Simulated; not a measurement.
# NaBa7F16, PBE: a self-consistent calculation at fixed positions

Program: an electronic-structure code (development build), plane waves with its own PAW datasets. The cell is a crystal's, with a point defect. It was generated, and needn't be a real material.

## Input

Lengths are in Å, energies in eV and positions fractional. Keys for the starting density, mixing and convergence are left out.

```yaml
crystal:
  lattice:
    - [0.0, 6.28749329, 6.28749329]
    - [6.28749329, 0.0, 6.28749329]
    - [6.28749329, 6.28749329, 0.0]
  atoms:
    - { symbol: Na, position: [0.0, 0.0, 0.0] }
    - { symbol: Ba, position: [0.0, 0.0, 0.5] }
    - { symbol: Ba, position: [0.0, 0.5, 0.0] }
    - { symbol: Ba, position: [0.0, 0.5, 0.5] }
    - { symbol: Ba, position: [0.5, 0.0, 0.0] }
    - { symbol: Ba, position: [0.5, 0.0, 0.5] }
    - { symbol: Ba, position: [0.5, 0.5, 0.0] }
    - { symbol: Ba, position: [0.5, 0.5, 0.5] }
    - { symbol: F, position: [0.125, 0.125, 0.125], spin: 0.125 }
    - { symbol: F, position: [0.125, 0.125, 0.625], spin: 0.125 }
    - { symbol: F, position: [0.125, 0.625, 0.125], spin: 0.125 }
    - { symbol: F, position: [0.125, 0.625, 0.625] }
    - { symbol: F, position: [0.625, 0.125, 0.125], spin: 0.125 }
    - { symbol: F, position: [0.625, 0.125, 0.625] }
    - { symbol: F, position: [0.625, 0.625, 0.125] }
    - { symbol: F, position: [0.625, 0.625, 0.625] }
    - { symbol: F, position: [0.375, 0.375, 0.375] }
    - { symbol: F, position: [0.375, 0.375, 0.875] }
    - { symbol: F, position: [0.375, 0.875, 0.375] }
    - { symbol: F, position: [0.375, 0.875, 0.875], spin: 0.125 }
    - { symbol: F, position: [0.875, 0.375, 0.375] }
    - { symbol: F, position: [0.875, 0.375, 0.875], spin: 0.125 }
    - { symbol: F, position: [0.875, 0.875, 0.375], spin: 0.125 }
    - { symbol: F, position: [0.875, 0.875, 0.875], spin: 0.125 }
kpoints:
  mp_grid: { grid: [3, 3, 3], shift: [0.0, 0.0, 0.0] }
magnetization:
  spin_polarized: true
scf:
  occupations: { method: fermi_dirac }
hamiltonian:
  pseudopotentials: { kind: paw }
  xc: pbe
basis:
  ecutwfc: 420
```

## Result

- Free energy: -56109.3159 eV per cell, -2337.8882 eV per atom (its zero depends on the PAW datasets)
- Energy extrapolated to zero smearing: -56109.1072 eV per cell
- Valence electrons: 191
- k-points at the start of the run: 4
- Spin: collinear, with every site's spin moment under 0.01 μB

Electrons near each atom are the smooth valence density's integral over a sphere (radii in Å: Na 1.40, Ba 1.40, F 0.96). The spheres may overlap, only waves up to 11 Å⁻¹ are summed, and the values aren't ionic charges.

| Atom | Electrons |
|---|---|
| Na 1 | 8.10 |
| Ba 2 | 7.34 |
| Ba 3 | 7.34 |
| Ba 4 | 7.34 |
| Ba 5 | 7.34 |
| Ba 6 | 7.34 |
| Ba 7 | 7.34 |
| Ba 8 | 7.34 |
| F 9 | 6.64 |
| F 10 | 6.64 |
| F 11 | 6.64 |
| F 12 | 6.68 |
| F 13 | 6.64 |
| F 14 | 6.68 |
| F 15 | 6.68 |
| F 16 | 6.68 |
| F 17 | 6.68 |
| F 18 | 6.68 |
| F 19 | 6.68 |
| F 20 | 6.64 |
| F 21 | 6.68 |
| F 22 | 6.64 |
| F 23 | 6.64 |
| F 24 | 6.64 |

Long-wave Fourier components of the smooth valence density, as its integral over the cell times exp(-iG·r), in electrons:

| h k l | d, Å | Re | Im |
|---|---|---|---|
| 0 0 1 | 7.260 | 0.37 | 0.00 |
| 0 1 0 | 7.260 | 0.37 | 0.00 |
| 1 0 0 | 7.260 | 0.37 | 0.00 |
| 1 1 1 | 7.260 | 0.37 | 0.00 |
| 0 1 1 | 6.287 | 0.71 | 0.00 |
| 1 0 1 | 6.287 | 0.71 | 0.00 |
| 1 1 0 | 6.287 | 0.71 | 0.00 |
| 1 -1 0 | 4.446 | 1.71 | 0.00 |
| 0 1 -1 | 4.446 | 1.71 | 0.00 |
| 1 0 -1 | 4.446 | 1.71 | 0.00 |
| 1 2 1 | 4.446 | 1.71 | 0.00 |
| 2 1 1 | 4.446 | 1.71 | 0.00 |
| 1 1 2 | 4.446 | 1.71 | 0.00 |
| 0 2 1 | 3.792 | 2.32 | 0.00 |

This state isn't known to be the ground state.
